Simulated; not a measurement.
# In4P8Cd2, a composed functional: a self-consistent calculation at fixed positions

Program: an electronic-structure code (development build), plane waves with its own PAW datasets. The cell is a known structure type with other elements put in, at an estimated volume. It was generated, and needn't be a real material.

## Input

Lengths are in Å, energies in eV and positions fractional. Keys for the starting density, mixing and convergence are left out.

```yaml
crystal:
  lattice:
    - [0.0, 5.133269, 5.133269]
    - [5.133269, 0.0, 5.133269]
    - [5.133269, 5.133269, 0.0]
  atoms:
    - { symbol: In, position: [0.625, 0.625, 0.625] }
    - { symbol: In, position: [0.125, 0.625, 0.625] }
    - { symbol: In, position: [0.625, 0.625, 0.125] }
    - { symbol: In, position: [0.625, 0.125, 0.625] }
    - { symbol: P, position: [0.865, 0.865, 0.865] }
    - { symbol: P, position: [0.845, 0.385, 0.385] }
    - { symbol: P, position: [0.865, 0.865, 0.405] }
    - { symbol: P, position: [0.385, 0.845, 0.385] }
    - { symbol: P, position: [0.405, 0.865, 0.865] }
    - { symbol: P, position: [0.385, 0.385, 0.385] }
    - { symbol: P, position: [0.865, 0.405, 0.865] }
    - { symbol: P, position: [0.385, 0.385, 0.845] }
    - { symbol: Cd, position: [0.0, 0.0, 0.0] }
    - { symbol: Cd, position: [0.25, 0.25, 0.25] }
kpoints:
  mp_grid: { grid: [3, 3, 3], shift: [0.0, 0.0, 0.0] }
magnetization:
  spin_polarized: false
scf:
  occupations: { method: fermi_dirac, width: 0.0609 }
  lower_state_search: "off"
hamiltonian:
  pseudopotentials: { kind: paw }
  xc: { exchange: r2scan, correlation: pbesol }
basis:
  ecutwfc: 500
```

## Result

- Free energy: -45122.9204 eV per cell, -3223.0657 eV per atom (its zero depends on the PAW datasets)
- Energy extrapolated to zero smearing: -45122.8808 eV per cell
- Valence electrons: 132
- k-points at the start of the run: 4
- Spin: not polarised

Electrons near each atom are the smooth valence density's integral over a sphere (radii in Å: In 1.40, P 1.39, Cd 1.40). The spheres may overlap, only waves up to 11 Å⁻¹ are summed, and the values aren't ionic charges.

| Atom | Electrons |
|---|---|
| In 1 | 11.96 |
| In 2 | 11.96 |
| In 3 | 11.96 |
| In 4 | 11.96 |
| P 5 | 4.72 |
| P 6 | 4.72 |
| P 7 | 4.72 |
| P 8 | 4.72 |
| P 9 | 4.72 |
| P 10 | 4.72 |
| P 11 | 4.72 |
| P 12 | 4.72 |
| Cd 13 | 19.11 |
| Cd 14 | 19.11 |

Long-wave Fourier components of the smooth valence density, as its integral over the cell times exp(-iG·r), in electrons:

| h k l | d, Å | Re | Im |
|---|---|---|---|
| 0 0 1 | 5.927 | 0.17 | -0.17 |
| 0 1 0 | 5.927 | 0.17 | -0.17 |
| 1 0 0 | 5.927 | 0.17 | -0.17 |
| 1 1 1 | 5.927 | 0.17 | 0.17 |
| 0 1 -1 | 3.630 | 30.3 | 0.00 |
| 1 0 -1 | 3.630 | 30.3 | 0.00 |
| 1 1 2 | 3.630 | 30.3 | 0.00 |
| 1 2 1 | 3.630 | 30.3 | 0.00 |
| 1 -1 0 | 3.630 | 30.3 | 0.00 |
| 2 1 1 | 3.630 | 30.3 | 0.00 |
| 0 1 2 | 3.095 | 24.4 | 24.4 |
| 0 2 1 | 3.095 | 24.4 | 24.4 |
| 1 0 2 | 3.095 | 24.4 | 24.4 |
| 1 1 -1 | 3.095 | 24.4 | -24.4 |

This state isn't known to be the ground state.
